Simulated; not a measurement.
# YRh3B, PBE: a self-consistent calculation at fixed positions

Program: an electronic-structure code (development build), plane waves with its own PAW datasets. The cell matches entry 1511319 of the Crystallography Open Database, at 1.048 times its volume per atom.

## Input

Lengths are in Å, energies in eV and positions fractional. Keys for the starting density, mixing and convergence are left out.

```yaml
crystal:
  lattice:
    - [4.230028, 0.0, 0.0]
    - [0.0, 4.230028, 0.0]
    - [0.0, 0.0, 4.230028]
  atoms:
    - { symbol: "Y", position: [0.0, 0.0, 0.0] }
    - { symbol: Rh, position: [0.0, 0.5, 0.5] }
    - { symbol: Rh, position: [0.5, 0.0, 0.5] }
    - { symbol: Rh, position: [0.5, 0.5, 0.0] }
    - { symbol: B, position: [0.5, 0.5, 0.5] }
kpoints:
  mp_grid: { grid: [4, 4, 4], shift: [0.5, 0.5, 0.5] }
magnetization:
  spin_polarized: false
scf:
  occupations: { method: fermi_dirac }
  lower_state_search: "off"
hamiltonian:
  pseudopotentials: { kind: paw }
  xc: pbe
basis:
  ecutwfc: 420
```

## Result

- Free energy: -23217.1922 eV per cell, -4643.4384 eV per atom (its zero depends on the PAW datasets)
- Energy extrapolated to zero smearing: -23217.1394 eV per cell
- Valence electrons: 65
- k-points at the start of the run: 4
- Spin: not polarised

Electrons near each atom are the smooth valence density's integral over a sphere (radii in Å: Y 1.40, Rh 1.40, B 1.15). The spheres may overlap, only waves up to 11 Å⁻¹ are summed, and the values aren't ionic charges.

| Atom | Electrons |
|---|---|
| Y 1 | 8.94 |
| Rh 2 | 16.40 |
| Rh 3 | 16.40 |
| Rh 4 | 16.40 |
| B 5 | 3.33 |

Long-wave Fourier components of the smooth valence density, as its integral over the cell times exp(-iG·r), in electrons:

| h k l | d, Å | Re | Im |
|---|---|---|---|
| 0 0 1 | 4.230 | -8.07 | 0.00 |
| 0 1 0 | 4.230 | -8.07 | 0.00 |
| 1 0 0 | 4.230 | -8.07 | 0.00 |
| 0 1 1 | 2.991 | -4.15 | 0.00 |
| 0 1 -1 | 2.991 | -4.15 | 0.00 |
| 1 0 1 | 2.991 | -4.15 | 0.00 |
| 1 0 -1 | 2.991 | -4.15 | 0.00 |
| 1 1 0 | 2.991 | -4.15 | 0.00 |
| 1 -1 0 | 2.991 | -4.15 | 0.00 |
| 1 1 1 | 2.442 | 29.2 | 0.00 |
| 1 1 -1 | 2.442 | 29.2 | 0.00 |
| 1 -1 1 | 2.442 | 29.2 | 0.00 |
| 1 -1 -1 | 2.442 | 29.2 | 0.00 |
| 0 0 2 | 2.115 | 25.4 | 0.00 |

This state isn't known to be the ground state.
